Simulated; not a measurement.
# Rh2Ce2Sn2, a composed functional: a self-consistent calculation at fixed positions

Program: an electronic-structure code (development build), plane waves with its own PAW datasets. The cell is a known structure type with other elements put in, then strained and with its atoms displaced. It was generated, and needn't be a real material.

## Input

Lengths are in Å, energies in eV and positions fractional. Keys for the starting density, mixing and convergence are left out.

```yaml
crystal:
  lattice:
    - [2.300375, 4.129057, -0.022326]
    - [-2.351778, 4.158735, 0.058849]
    - [-0.139307, 0.036187, 7.830728]
  atoms:
    - { symbol: Rh, position: [0.327364, 0.320029, 0.239467] }
    - { symbol: Rh, position: [0.669512, 0.654985, 0.740866] }
    - { symbol: Ce, position: [0.987112, 0.996963, 0.016866] }
    - { symbol: Ce, position: [0.023465, 0.992173, 0.519644] }
    - { symbol: Sn, position: [0.367102, 0.325536, 0.747227] }
    - { symbol: Sn, position: [0.694858, 0.654353, 0.23306] }
kpoints:
  mp_grid: { grid: [5, 5, 3], shift: [0.0, 0.0, 0.5] }
magnetization:
  spin_polarized: false
scf:
  occupations: { method: fermi_dirac, width: 0.1121 }
  lower_state_search: "off"
hamiltonian:
  pseudopotentials: { kind: paw }
  xc:
    exchange: { pbe: { weight: 1.0, kappa: 0.865, mu: 0.2274 } }
    correlation: pbe
basis:
  ecutwfc: 420
```

## Result

- Free energy: -38057.6630 eV per cell, -6342.9438 eV per atom (its zero depends on the PAW datasets)
- Energy extrapolated to zero smearing: -38057.3869 eV per cell
- Valence electrons: 86
- k-points at the start of the run: 38
- Spin: not polarised

Electrons near each atom are the smooth valence density's integral over a sphere (radii in Å: Rh 1.40, Ce 1.40, Sn 1.40). The spheres may overlap, only waves up to 11 Å⁻¹ are summed, and the values aren't ionic charges.

| Atom | Electrons |
|---|---|
| Rh 1 | 16.17 |
| Rh 2 | 16.16 |
| Ce 3 | 9.28 |
| Ce 4 | 9.26 |
| Sn 5 | 12.40 |
| Sn 6 | 12.41 |

Long-wave Fourier components of the smooth valence density, as its integral over the cell times exp(-iG·r), in electrons:

| h k l | d, Å | Re | Im |
|---|---|---|---|
| 0 0 1 | 7.827 | 1.30 | 0.26 |
| 1 1 0 | 4.144 | -9.73 | 0.04 |
| 0 1 0 | 4.077 | -9.73 | -1.22 |
| 1 0 0 | 4.034 | -9.24 | 1.43 |
| 0 0 2 | 3.913 | -32.4 | -8.69 |
| 1 1 1 | 3.675 | 3.83 | 5.69 |
| 0 1 1 | 3.669 | -5.63 | -1.13 |
| 1 1 -1 | 3.649 | -5.20 | -2.62 |
| 1 0 -1 | 3.625 | 5.45 | 4.37 |
| 0 1 -1 | 3.565 | 4.75 | 0.05 |
| 1 0 1 | 3.548 | -5.82 | -2.19 |
| 0 1 2 | 2.874 | 27.1 | 2.09 |
| 1 1 2 | 2.857 | 24.9 | 0.41 |
| 1 0 -2 | 2.846 | 24.3 | -1.59 |

This state isn't known to be the ground state.
